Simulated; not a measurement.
# Ga8Ba2, a composed functional: a self-consistent calculation at fixed positions

Program: an electronic-structure code (development build), plane waves with its own PAW datasets. The cell is disordered. It was generated, and needn't be a real material.

## Input

Lengths are in Å, energies in eV and positions fractional. Keys for the starting density, mixing and convergence are left out.

```yaml
crystal:
  lattice:
    - [5.948996, 0.805842, -2.025017]
    - [-0.433458, 6.619375, -2.352935]
    - [0.111359, -0.070813, 6.329669]
  atoms:
    - { symbol: Ga, position: [0.541159, 0.88684, 0.966488] }
    - { symbol: Ga, position: [0.418645, 0.580814, 0.070663] }
    - { symbol: Ga, position: [0.435804, 0.685424, 0.517644] }
    - { symbol: Ga, position: [0.765948, 0.518744, 0.901045] }
    - { symbol: Ga, position: [0.409816, 0.989029, 0.352119] }
    - { symbol: Ga, position: [0.13199, 0.440227, 0.208023] }
    - { symbol: Ga, position: [0.971249, 0.822937, 0.243566] }
    - { symbol: Ga, position: [0.627009, 0.153747, 0.793985] }
    - { symbol: Ba, position: [0.761786, 0.287612, 0.360362] }
    - { symbol: Ba, position: [0.019921, 0.792277, 0.746332] }
kpoints:
  mp_grid: { grid: [3, 3, 3], shift: [0.0, 0.0, 0.0] }
magnetization:
  spin_polarized: false
scf:
  occupations: { method: fermi_dirac }
  lower_state_search: "off"
hamiltonian:
  pseudopotentials: { kind: paw }
  xc: { exchange: { rpbe: 0.33, slater: 0.67 }, correlation: pbe }
basis:
  ecutwfc: 420
```

## Result

- Free energy: -41279.5246 eV per cell, -4127.9525 eV per atom (its zero depends on the PAW datasets)
- Energy extrapolated to zero smearing: -41279.4353 eV per cell
- Valence electrons: 124
- k-points at the start of the run: 14
- Spin: not polarised

Electrons near each atom are the smooth valence density's integral over a sphere (radii in Å: Ga 1.40, Ba 1.40). The spheres may overlap, only waves up to 11 Å⁻¹ are summed, and the values aren't ionic charges.

| Atom | Electrons |
|---|---|
| Ga 1 | 12.05 |
| Ga 2 | 11.99 |
| Ga 3 | 12.04 |
| Ga 4 | 12.09 |
| Ga 5 | 11.90 |
| Ga 6 | 11.95 |
| Ga 7 | 11.95 |
| Ga 8 | 11.89 |
| Ba 9 | 7.44 |
| Ba 10 | 7.47 |

Long-wave Fourier components of the smooth valence density, as the integral over the cell of the density times exp(-iG·r), in electrons:

| h k l | d, Å | Re | Im |
|---|---|---|---|
| 0 1 0 | 6.588 | -4.84 | 23.1 |
| 1 0 0 | 6.020 | -21.9 | 6.31 |
| 0 0 1 | 5.726 | 14.7 | -13.8 |
| 0 1 -1 | 5.205 | -14.9 | -1.01 |
| 1 0 -1 | 4.842 | 18.8 | 21.6 |
| 1 1 -1 | 4.689 | -10.6 | -2.47 |
| 1 1 0 | 4.609 | 1.18 | 0.34 |
| 1 -1 0 | 4.295 | -22.3 | 5.92 |
| 0 1 1 | 3.775 | -6.02 | 5.44 |
| 1 0 1 | 3.688 | -22.7 | -0.28 |
| 1 -1 1 | 3.460 | 12.8 | -1.50 |
| 1 -1 -1 | 3.412 | -5.21 | 6.94 |
| 0 2 -1 | 3.344 | -2.01 | 14.3 |
| 0 2 0 | 3.294 | 9.31 | 2.47 |

This state isn't known to be the ground state.
